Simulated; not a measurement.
# Cs2Hg2Na2S6, a composed functional: a self-consistent calculation at fixed positions

Program: an electronic-structure code (development build), plane waves with its own PAW datasets. The cell is a known structure type with other elements put in, then strained and with its atoms displaced. It was generated, and needn't be a real material.

## Input

Lengths are in Å, energies in eV and positions fractional. Keys for the starting density, mixing and convergence are left out.

```yaml
crystal:
  lattice:
    - [4.272735, 0.032118, 0.036146]
    - [2.076713, -7.96005, 0.174123]
    - [-0.092574, 0.215182, -10.468221]
  atoms:
    - { symbol: Cs, position: [0.78851, 0.507287, 0.762301] }
    - { symbol: Cs, position: [0.315968, 0.478375, 0.257892] }
    - { symbol: Hg, position: [0.411913, 0.067281, 0.753549] }
    - { symbol: Hg, position: [0.559253, 0.932592, 0.255743] }
    - { symbol: Na, position: [0.014679, 0.978951, 0.989304] }
    - { symbol: Na, position: [0.02875, 0.019831, 0.48596] }
    - { symbol: S, position: [0.995761, 0.879752, 0.756992] }
    - { symbol: S, position: [0.909841, 0.122182, 0.244465] }
    - { symbol: S, position: [0.408441, 0.217108, 0.967649] }
    - { symbol: S, position: [0.636398, 0.765396, 0.463757] }
    - { symbol: S, position: [0.585757, 0.759271, 0.062168] }
    - { symbol: S, position: [0.314315, 0.249538, 0.548245] }
kpoints:
  mp_grid: { grid: [4, 3, 2], shift: [0.5, 0.0, 0.0] }
magnetization:
  spin_polarized: false
scf:
  occupations: { method: gaussian, width: 0.011 }
  lower_state_search: "off"
hamiltonian:
  pseudopotentials: { kind: paw }
  xc:
    exchange: { pbe: { weight: 1.0, kappa: 0.664, mu: 0.2755 } }
    correlation: lda
basis:
  ecutwfc: 420
```

## Result

- Free energy: -48115.2257 eV per cell, -4009.6021 eV per atom (its zero depends on the PAW datasets)
- Energy extrapolated to zero smearing: -48115.2238 eV per cell
- Valence electrons: 112
- k-points at the start of the run: 12
- Spin: not polarised

Electrons near each atom are the smooth valence density's integral over a sphere (radii in Å: Cs 1.40, Hg 1.40, Na 1.40, S 1.32). The spheres may overlap, only waves up to 11 Å⁻¹ are summed, and the values aren't ionic charges.

| Atom | Electrons |
|---|---|
| Cs 1 | 6.69 |
| Cs 2 | 6.69 |
| Hg 3 | 18.58 |
| Hg 4 | 18.65 |
| Na 5 | 8.38 |
| Na 6 | 8.35 |
| S 7 | 5.21 |
| S 8 | 5.24 |
| S 9 | 5.14 |
| S 10 | 5.10 |
| S 11 | 5.21 |
| S 12 | 5.14 |

Long-wave Fourier components of the smooth valence density, as its integral over the cell times exp(-iG·r), in electrons:

| h k l | d, Å | Re | Im |
|---|---|---|---|
| 0 0 1 | 10.461 | 0.27 | -0.79 |
| 0 1 0 | 7.971 | 45.4 | -0.57 |
| 0 1 -1 | 6.467 | -11.1 | 1.67 |
| 0 1 1 | 6.220 | 12.4 | 1.37 |
| 0 0 2 | 5.230 | -23.3 | 3.91 |
| 0 1 -2 | 4.456 | -8.18 | -3.06 |
| 0 1 2 | 4.294 | -8.51 | 3.19 |
| 1 0 0 | 4.142 | -16.9 | -2.83 |
| 1 1 0 | 4.110 | -21.1 | -3.89 |
| 0 2 0 | 3.985 | 28.6 | 0.56 |
| 1 1 -1 | 3.862 | -1.18 | 6.06 |
| 1 0 -1 | 3.860 | -10.8 | -3.97 |
| 1 0 1 | 3.843 | 7.90 | 6.41 |
| 1 1 1 | 3.790 | 5.77 | -1.13 |

This state isn't known to be the ground state.
